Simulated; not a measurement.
# K2In2Te4, PBE: a self-consistent calculation at fixed positions

Program: an electronic-structure code (development build), plane waves with its own PAW datasets. The cell is a known structure type with other elements put in, then strained and with its atoms displaced. It was generated, and needn't be a real material.

## Input

Lengths are in Å, energies in eV and positions fractional. Keys for the starting density, mixing and convergence are left out.

```yaml
crystal:
  lattice:
    - [-4.592492, 4.360314, 4.212376]
    - [4.209426, -4.326963, 3.735244]
    - [4.595315, 4.329786, -4.174162]
  atoms:
    - { symbol: K, position: [0.249883, 0.257171, 0.003488] }
    - { symbol: K, position: [0.759499, 0.762825, 0.012712] }
    - { symbol: In, position: [0.738477, 0.251365, 0.505975] }
    - { symbol: In, position: [0.212215, 0.722179, 0.469853] }
    - { symbol: Te, position: [0.696783, 0.172714, 0.855746] }
    - { symbol: Te, position: [0.185651, 0.319909, 0.513925] }
    - { symbol: Te, position: [0.32047, 0.809301, 0.132481] }
    - { symbol: Te, position: [0.822345, 0.678031, 0.507418] }
kpoints:
  mp_grid: { grid: [3, 3, 3], shift: [0.0, 0.0, 0.5] }
magnetization:
  spin_polarized: false
scf:
  occupations: { method: gaussian, width: 0.2008 }
  lower_state_search: "off"
hamiltonian:
  pseudopotentials: { kind: paw }
  xc: pbe
basis:
  ecutwfc: 420
```

## Result

- Free energy: -42196.1428 eV per cell, -5274.5179 eV per atom (its zero depends on the PAW datasets)
- Energy extrapolated to zero smearing: -42196.1427 eV per cell
- Valence electrons: 108
- k-points at the start of the run: 14
- Spin: not polarised

Electrons near each atom are the smooth valence density's integral over a sphere (radii in Å: K 1.40, In 1.40, Te 1.40). The spheres may overlap, only waves up to 11 Å⁻¹ are summed, and the values aren't ionic charges.

| Atom | Electrons |
|---|---|
| K 1 | 7.81 |
| K 2 | 7.81 |
| In 3 | 11.31 |
| In 4 | 11.26 |
| Te 5 | 14.05 |
| Te 6 | 14.06 |
| Te 7 | 14.05 |
| Te 8 | 14.08 |

Long-wave Fourier components of the smooth valence density, as the integral over the cell of the density times exp(-iG·r), in electrons:

| h k l | d, Å | Re | Im |
|---|---|---|---|
| 1 0 -1 | 6.187 | 1.45 | -1.60 |
| 0 0 1 | 6.178 | -16.8 | 0.11 |
| 1 -1 0 | 6.170 | -16.9 | 1.46 |
| 1 0 0 | 5.878 | 3.25 | 0.53 |
| 0 1 -1 | 5.828 | -1.04 | 0.62 |
| 0 1 0 | 5.612 | -2.13 | 0.34 |
| 1 -1 -1 | 4.387 | 2.23 | 2.66 |
| 1 -1 1 | 4.345 | -0.25 | 5.29 |
| 1 1 -1 | 3.959 | 16.0 | -2.13 |
| 2 -1 -1 | 3.643 | -32.5 | 1.88 |
| 1 0 -2 | 3.634 | 28.2 | -1.68 |
| 2 -1 0 | 3.566 | 27.3 | -2.69 |
| 0 1 -2 | 3.546 | -27.3 | -1.03 |
| 2 0 -1 | 3.452 | -2.35 | 7.22 |

This state isn't known to be the ground state.
